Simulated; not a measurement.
# PtDy2, LDA: a self-consistent calculation at fixed positions

Program: an electronic-structure code (development build), plane waves with its own PAW datasets. The cell is a known structure type with other elements put in, at an estimated volume. It was generated, and needn't be a real material.

## Input

Lengths are in Å, energies in eV and positions fractional. Keys for the starting density, mixing and convergence are left out.

```yaml
crystal:
  lattice:
    - [2.39155819, 1.38076882, 3.50639184]
    - [-2.39155819, 1.38076882, 3.50639184]
    - [0.0, -2.76153764, 3.50639184]
  atoms:
    - { symbol: Pt, position: [0.0, 0.0, 0.0] }
    - { symbol: Dy, position: [0.25, 0.25, 0.25] }
    - { symbol: Dy, position: [0.75, 0.75, 0.75] }
kpoints:
  mp_grid: { grid: [5, 5, 5], shift: [0.5, 0.5, 0.5] }
magnetization:
  spin_polarized: false
scf:
  occupations: { method: fermi_dirac }
  lower_state_search: "off"
hamiltonian:
  pseudopotentials: { kind: paw }
  xc: lda
basis:
  ecutwfc: 420
```

## Result

- Free energy: -33022.2447 eV per cell, -11007.4149 eV per atom (its zero depends on the PAW datasets)
- Energy extrapolated to zero smearing: -33021.5327 eV per cell
- Valence electrons: 58
- k-points at the start of the run: 19
- Spin: not polarised

Electrons near each atom are the smooth valence density's integral over a sphere (radii in Å: Pt 1.40, Dy 1.40). The spheres may overlap, only waves up to 11 Å⁻¹ are summed, and the values aren't ionic charges.

| Atom | Electrons |
|---|---|
| Pt 1 | 17.27 |
| Dy 2 | 18.15 |
| Dy 3 | 18.15 |

Long-wave Fourier components of the smooth valence density, as its integral over the cell times exp(-iG·r), in electrons:

| h k l | d, Å | Re | Im |
|---|---|---|---|
| 0 0 1 | 3.854 | 13.2 | 0.00 |
| 0 1 0 | 3.854 | 13.2 | 0.00 |
| 1 0 0 | 3.854 | 13.2 | 0.00 |
| 1 1 1 | 3.506 | 12.3 | 0.00 |
| 0 1 1 | 3.254 | -15.1 | 0.00 |
| 1 0 1 | 3.254 | -15.1 | 0.00 |
| 1 1 0 | 3.254 | -15.1 | 0.00 |
| 0 1 -1 | 2.392 | 29.4 | 0.00 |
| 1 0 -1 | 2.392 | 29.4 | 0.00 |
| 1 -1 0 | 2.392 | 29.4 | 0.00 |
| 1 1 2 | 2.220 | 27.1 | 0.00 |
| 1 2 1 | 2.220 | 27.1 | 0.00 |
| 2 1 1 | 2.220 | 27.1 | 0.00 |
| 1 -1 1 | 2.032 | 6.44 | 0.00 |

This state isn't known to be the ground state.
